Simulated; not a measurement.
# Cr2Fe2O6, a composed functional: a self-consistent calculation at fixed positions

Program: an electronic-structure code (development build), plane waves with its own PAW datasets. The cell is a slab in vacuum. It was generated, and needn't be a real material.

## Input

Lengths are in Å, energies in eV and positions fractional. Keys for the starting density, mixing and convergence are left out.

```yaml
crystal:
  lattice:
    - [5.448163, 0.0, 0.0]
    - [-0.007865, 5.045809, 0.0]
    - [0.0, 0.0, 13.703691]
  atoms:
    - { symbol: Cr, position: [0.300391, 0.295415, 0.187688], spin: 3.0 }
    - { symbol: Cr, position: [0.995831, 0.308642, 0.029975], spin: 3.0 }
    - { symbol: Fe, position: [0.45254, 0.745742, 0.030757], spin: 4.0 }
    - { symbol: Fe, position: [0.875299, 0.819282, 0.196123], spin: 4.0 }
    - { symbol: O, position: [0.972002, 0.425954, 0.148117] }
    - { symbol: O, position: [0.834393, 0.988047, 0.062026] }
    - { symbol: O, position: [0.131243, 0.001805, 0.246524] }
    - { symbol: O, position: [0.315596, 0.127395, 0.060767] }
    - { symbol: O, position: [0.499088, 0.64186, 0.168911] }
    - { symbol: O, position: [0.625767, 0.080945, 0.245515] }
kpoints:
  mp_grid: { grid: [4, 4, 1], shift: [0.0, 0.0, 0.0] }
magnetization:
  spin_polarized: true
scf:
  occupations: { method: fermi_dirac, width: 0.0375 }
hamiltonian:
  pseudopotentials: { kind: paw }
  xc: { exchange: pbe, correlation: pbe }
basis:
  ecutwfc: 420
```

## Result

- Free energy: -19112.1007 eV per cell, -1911.2101 eV per atom (its zero depends on the PAW datasets)
- Energy extrapolated to zero smearing: -19112.0892 eV per cell
- Valence electrons: 96
- k-points at the start of the run: 10
- Spin: collinear
- Total spin moment of the cell: about 3.6 μB

Electrons near each atom are the smooth valence density's integral over a sphere (radii in Å: Cr 1.40, Fe 1.40, O 0.95). The spheres may overlap, only waves up to 11 Å⁻¹ are summed, and the values aren't ionic charges. The spin moments are the program's own, from other spheres that don't overlap.

| Atom | Electrons | Spin moment, μB |
|---|---|---|
| Cr 1 | 13.61 | -1.95 |
| Cr 2 | 13.96 | -1.97 |
| Fe 3 | 15.01 | 3.12 |
| Fe 4 | 15.66 | 3.17 |
| O 5 | 5.70 | 0.06 |
| O 6 | 5.55 | 0.21 |
| O 7 | 5.59 | 0.28 |
| O 8 | 5.59 | 0.12 |
| O 9 | 5.52 | 0.29 |
| O 10 | 5.37 | 0.69 |

Long-wave Fourier components of the smooth valence density, as its integral over the cell times exp(-iG·r), in electrons:

| h k l | d, Å | Re | Im |
|---|---|---|---|
| 0 0 1 | 13.704 | 56.7 | -59.3 |
| 0 0 2 | 6.852 | -2.85 | -47.3 |
| 1 0 0 | 5.448 | 5.06 | -4.74 |
| 1 0 1 | 5.063 | 0.21 | -9.46 |
| 1 0 -1 | 5.063 | 2.79 | 0.65 |
| 0 1 0 | 5.046 | 9.37 | -0.42 |
| 0 1 1 | 4.735 | 0.12 | -8.54 |
| 0 1 -1 | 4.735 | 0.72 | 8.39 |
| 0 0 3 | 4.568 | -7.82 | -3.13 |
| 1 0 2 | 4.264 | -6.54 | -7.01 |
| 1 0 -2 | 4.264 | -2.06 | 0.10 |
| 0 1 2 | 4.063 | -6.57 | 0.50 |
| 0 1 -2 | 4.063 | -6.34 | -1.48 |
| 1 -1 0 | 3.705 | 16.3 | 19.5 |

This state isn't known to be the ground state.
